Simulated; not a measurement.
# WZn, PBE: a self-consistent calculation at fixed positions

Program: an electronic-structure code (development build), plane waves with its own PAW datasets. The cell is a known structure type with other elements put in, then strained and with its atoms displaced. It was generated, and needn't be a real material.

## Input

Lengths are in Å, energies in eV and positions fractional. Keys for the starting density, mixing and convergence are left out.

```yaml
crystal:
  lattice:
    - [1.563329, 2.76214, 0.026417]
    - [-1.53622, 2.746489, 0.03119]
    - [-0.004659, 0.032464, 2.997986]
  atoms:
    - { symbol: W, position: [0.061276, 0.949282, 0.954572] }
    - { symbol: Zn, position: [0.676129, 0.600269, 0.505285] }
kpoints:
  mp_grid: { grid: [7, 7, 6], shift: [0.5, 0.5, 0.0] }
magnetization:
  spin_polarized: false
scf:
  occupations: { method: fermi_dirac }
  lower_state_search: "off"
hamiltonian:
  pseudopotentials: { kind: paw }
  xc: pbe
basis:
  ecutwfc: 420
```

## Result

- Free energy: -13699.0668 eV per cell, -6849.5334 eV per atom (its zero depends on the PAW datasets)
- Energy extrapolated to zero smearing: -13699.0362 eV per cell
- Valence electrons: 26
- k-points at the start of the run: 148
- Spin: not polarised

Electrons near each atom are the smooth valence density's integral over a sphere (radii in Å: W 1.40, Zn 1.40). The spheres may overlap, only waves up to 11 Å⁻¹ are summed, and the values aren't ionic charges.

| Atom | Electrons |
|---|---|
| W 1 | 13.09 |
| Zn 2 | 13.04 |

Long-wave Fourier components of the smooth valence density, as its integral over the cell times exp(-iG·r), in electrons:

| h k l | d, Å | Re | Im |
|---|---|---|---|
| 0 0 1 | 2.998 | -1.37 | 2.38 |
| 1 1 0 | 2.754 | 5.35 | -8.36 |
| 1 0 0 | 2.713 | 2.46 | 4.62 |
| 0 1 0 | 2.690 | -0.26 | 6.65 |
| 1 1 1 | 2.050 | 5.27 | 7.19 |
| 1 0 1 | 2.019 | 6.55 | -6.12 |
| 0 1 1 | 2.015 | 8.19 | -1.66 |
| 1 1 -1 | 2.007 | 4.48 | 4.89 |
| 1 0 -1 | 2.004 | 6.07 | -7.90 |
| 0 1 -1 | 1.989 | 8.99 | -3.35 |
| 2 1 0 | 1.587 | 6.87 | 0.49 |
| 1 2 0 | 1.573 | 5.75 | 4.06 |
| 1 -1 0 | 1.550 | 5.92 | -3.57 |
| 0 0 2 | 1.499 | 6.24 | 0.67 |

This state isn't known to be the ground state.
